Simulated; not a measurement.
# Mg3Te2, PBE: a self-consistent calculation at fixed positions

Program: an electronic-structure code (development build), plane waves with its own PAW datasets. The cell is a known structure type with other elements put in, then strained and with its atoms displaced. It was generated, and needn't be a real material.

## Input

Lengths are in Å, energies in eV and positions fractional. Keys for the starting density, mixing and convergence are left out.

```yaml
crystal:
  lattice:
    - [2.436767, 4.219413, 0.084052]
    - [-2.269298, 4.122725, 0.056736]
    - [0.043182, 0.128494, 7.679253]
  atoms:
    - { symbol: Mg, position: [0.994673, 0.02262, 0.983004] }
    - { symbol: Te, position: [0.361901, 0.323359, 0.244917] }
    - { symbol: Te, position: [0.666325, 0.67485, 0.767832] }
    - { symbol: Mg, position: [0.277032, 0.386316, 0.616286] }
    - { symbol: Mg, position: [0.732358, 0.61845, 0.388053] }
kpoints:
  mp_grid: { grid: [4, 5, 3], shift: [0.5, 0.0, 0.5] }
magnetization:
  spin_polarized: false
scf:
  occupations: { method: fermi_dirac }
  lower_state_search: "off"
hamiltonian:
  pseudopotentials: { kind: paw }
  xc: pbe
basis:
  ecutwfc: 420
```

## Result

- Free energy: -19732.9381 eV per cell, -3946.5876 eV per atom (its zero depends on the PAW datasets)
- Energy extrapolated to zero smearing: -19732.8930 eV per cell
- Valence electrons: 62
- k-points at the start of the run: 30
- Spin: not polarised

Electrons near each atom are the smooth valence density's integral over a sphere (radii in Å: Mg 1.40, Te 1.40). The spheres may overlap, only waves up to 11 Å⁻¹ are summed, and the values aren't ionic charges.

| Atom | Electrons |
|---|---|
| Mg 1 | 8.75 |
| Te 2 | 14.12 |
| Te 3 | 14.14 |
| Mg 4 | 8.86 |
| Mg 5 | 8.84 |

Long-wave Fourier components of the smooth valence density, as its integral over the cell times exp(-iG·r), in electrons:

| h k l | d, Å | Re | Im |
|---|---|---|---|
| 0 0 1 | 7.676 | -2.63 | 1.08 |
| 1 0 0 | 4.168 | -7.82 | 1.52 |
| 1 1 0 | 4.167 | -12.1 | 0.47 |
| 0 1 0 | 4.027 | -14.4 | -1.01 |
| 0 0 2 | 3.838 | -12.5 | 3.38 |
| 1 1 1 | 3.714 | 24.4 | -2.22 |
| 1 0 1 | 3.703 | 0.37 | 3.02 |
| 1 0 -1 | 3.624 | 16.2 | -1.26 |
| 1 1 -1 | 3.612 | 2.27 | -1.22 |
| 0 1 1 | 3.576 | 2.83 | -0.02 |
| 0 1 -1 | 3.555 | 27.7 | -1.00 |
| 1 1 2 | 2.871 | 27.7 | -1.73 |
| 1 0 2 | 2.861 | 1.02 | 1.09 |
| 0 1 2 | 2.788 | 1.99 | 0.50 |

This state isn't known to be the ground state.
